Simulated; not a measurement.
# Ba2Zn2S2O2, PBE: a self-consistent calculation at fixed positions

Program: an electronic-structure code (development build), plane waves with its own PAW datasets. The cell is strained, with displaced atoms. It was generated, and needn't be a real material.

## Input

Lengths are in Å, energies in eV and positions fractional. Keys for the starting density, mixing and convergence are left out.

```yaml
crystal:
  lattice:
    - [3.989917, 0.123842, -0.02607]
    - [1.794061, -6.160381, -0.035136]
    - [0.040254, -0.021036, -6.009457]
  atoms:
    - { symbol: Ba, position: [0.395488, 0.209831, 0.752289] }
    - { symbol: Ba, position: [0.58836, 0.791125, 0.240997] }
    - { symbol: Zn, position: [0.09307, 0.814761, 0.745666] }
    - { symbol: Zn, position: [0.887967, 0.194473, 0.233952] }
    - { symbol: S, position: [0.676388, 0.617302, 0.762296] }
    - { symbol: S, position: [0.285497, 0.371395, 0.238802] }
    - { symbol: O, position: [0.98458, 0.984392, 0.023843] }
    - { symbol: O, position: [0.016916, 0.003112, 0.502831] }
kpoints:
  mp_grid: { grid: [5, 3, 3], shift: [0.0, 0.5, 0.5] }
magnetization:
  spin_polarized: false
scf:
  occupations: { method: fermi_dirac }
  lower_state_search: "off"
hamiltonian:
  pseudopotentials: { kind: paw }
  xc: pbe
basis:
  ecutwfc: 420
```

## Result

- Free energy: -21484.8577 eV per cell, -2685.6072 eV per atom (its zero depends on the PAW datasets)
- Energy extrapolated to zero smearing: -21484.8577 eV per cell
- Valence electrons: 68
- k-points at the start of the run: 23
- Spin: not polarised

Electrons near each atom are the smooth valence density's integral over a sphere (radii in Å: Ba 1.40, Zn 1.40, S 1.32, O 0.95). The spheres may overlap, only waves up to 11 Å⁻¹ are summed, and the values aren't ionic charges.

| Atom | Electrons |
|---|---|
| Ba 1 | 7.40 |
| Ba 2 | 7.43 |
| Zn 3 | 11.89 |
| Zn 4 | 12.06 |
| S 5 | 5.43 |
| S 6 | 5.49 |
| O 7 | 5.73 |
| O 8 | 5.69 |

Long-wave Fourier components of the smooth valence density, as the integral over the cell of the density times exp(-iG·r), in electrons:

| h k l | d, Å | Re | Im |
|---|---|---|---|
| 0 1 0 | 6.213 | 15.9 | -0.02 |
| 0 0 1 | 6.009 | 1.97 | -0.72 |
| 0 1 1 | 4.336 | -13.2 | -0.70 |
| 0 1 -1 | 4.303 | 12.7 | 0.08 |
| 1 0 0 | 3.865 | 14.5 | 0.11 |
| 1 1 0 | 3.725 | 15.6 | 0.00 |
| 1 0 1 | 3.267 | 9.32 | 1.33 |
| 1 0 -1 | 3.235 | -9.23 | 2.18 |
| 1 1 1 | 3.188 | -8.41 | 0.57 |
| 1 1 -1 | 3.145 | 8.52 | 1.02 |
| 0 2 0 | 3.107 | -9.50 | 1.50 |
| 0 0 2 | 3.005 | -19.8 | -3.92 |
| 1 -1 0 | 2.967 | 11.8 | -0.26 |
| 1 2 0 | 2.784 | 12.5 | 1.57 |

This state isn't known to be the ground state.
